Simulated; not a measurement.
# Cr2Ni2O8, a composed functional: a self-consistent calculation at fixed positions

Program: an electronic-structure code (development build), plane waves with its own PAW datasets. The cell is a known structure type with other elements put in, at an estimated volume. It was generated, and needn't be a real material.

## Input

Lengths are in Å, energies in eV and positions fractional. Keys for the starting density, mixing and convergence are left out.

```yaml
crystal:
  lattice:
    - [4.85630223, 0.0, 0.0]
    - [0.0, 5.45458372, 0.0]
    - [-0.00472771, 0.0, 4.51095227]
  atoms:
    - { symbol: Cr, position: [0.25, 0.6687, 0.5] }
    - { symbol: Cr, position: [0.75, 0.3313, 0.5] }
    - { symbol: Ni, position: [0.25, 0.1824, 0.0] }
    - { symbol: Ni, position: [0.75, 0.8176, 0.0] }
    - { symbol: O, position: [0.919, 0.116, 0.767] }
    - { symbol: O, position: [0.581, 0.116, 0.233] }
    - { symbol: O, position: [0.081, 0.884, 0.233] }
    - { symbol: O, position: [0.419, 0.884, 0.767] }
    - { symbol: O, position: [0.418, 0.384, 0.738] }
    - { symbol: O, position: [0.082, 0.384, 0.262] }
    - { symbol: O, position: [0.582, 0.616, 0.262] }
    - { symbol: O, position: [0.918, 0.616, 0.738] }
kpoints:
  mp_grid: { grid: [4, 4, 4], shift: [0.5, 0.5, 0.0] }
magnetization:
  spin_polarized: false
scf:
  occupations: { method: fermi_dirac }
  lower_state_search: "off"
hamiltonian:
  pseudopotentials: { kind: paw }
  xc: { exchange: rpbe, correlation: lda }
basis:
  ecutwfc: 420
```

## Result

- Free energy: -23176.3976 eV per cell, -1931.3665 eV per atom (its zero depends on the PAW datasets)
- Energy extrapolated to zero smearing: -23176.2416 eV per cell
- Valence electrons: 112
- k-points at the start of the run: 16
- Spin: not polarised

Electrons near each atom are the smooth valence density's integral over a sphere (radii in Å: Cr 1.40, Ni 1.38, O 0.95). The spheres may overlap, only waves up to 11 Å⁻¹ are summed, and the values aren't ionic charges.

| Atom | Electrons |
|---|---|
| Cr 1 | 14.19 |
| Cr 2 | 14.19 |
| Ni 3 | 18.45 |
| Ni 4 | 18.45 |
| O 5 | 5.62 |
| O 6 | 5.62 |
| O 7 | 5.62 |
| O 8 | 5.62 |
| O 9 | 5.69 |
| O 10 | 5.69 |
| O 11 | 5.69 |
| O 12 | 5.69 |

Long-wave Fourier components of the smooth valence density, as the integral over the cell of the density times exp(-iG·r), in electrons:

| h k l | d, Å | Re | Im |
|---|---|---|---|
| 0 1 0 | 5.455 | 1.59 | 0.00 |
| 0 0 1 | 4.511 | 9.11 | 0.00 |
| 1 1 0 | 3.627 | -8.61 | 0.00 |
| 1 -1 0 | 3.627 | 8.61 | 0.00 |
| 0 1 1 | 3.476 | 24.0 | 0.00 |
| 0 1 -1 | 3.476 | 24.0 | 0.00 |
| 1 1 -1 | 2.828 | -38.1 | 0.00 |
| 1 -1 -1 | 2.828 | 38.1 | 0.00 |
| 1 1 1 | 2.826 | -38.1 | 0.00 |
| 1 -1 1 | 2.826 | 38.1 | 0.00 |
| 0 2 0 | 2.727 | -22.2 | 0.00 |
| 2 0 0 | 2.428 | -24.1 | 0.00 |
| 1 2 0 | 2.378 | -16.6 | 0.00 |
| 1 -2 0 | 2.378 | 16.6 | 0.00 |

This state isn't known to be the ground state. Spin polarisation was switched off, and a magnetic state may lie much lower.
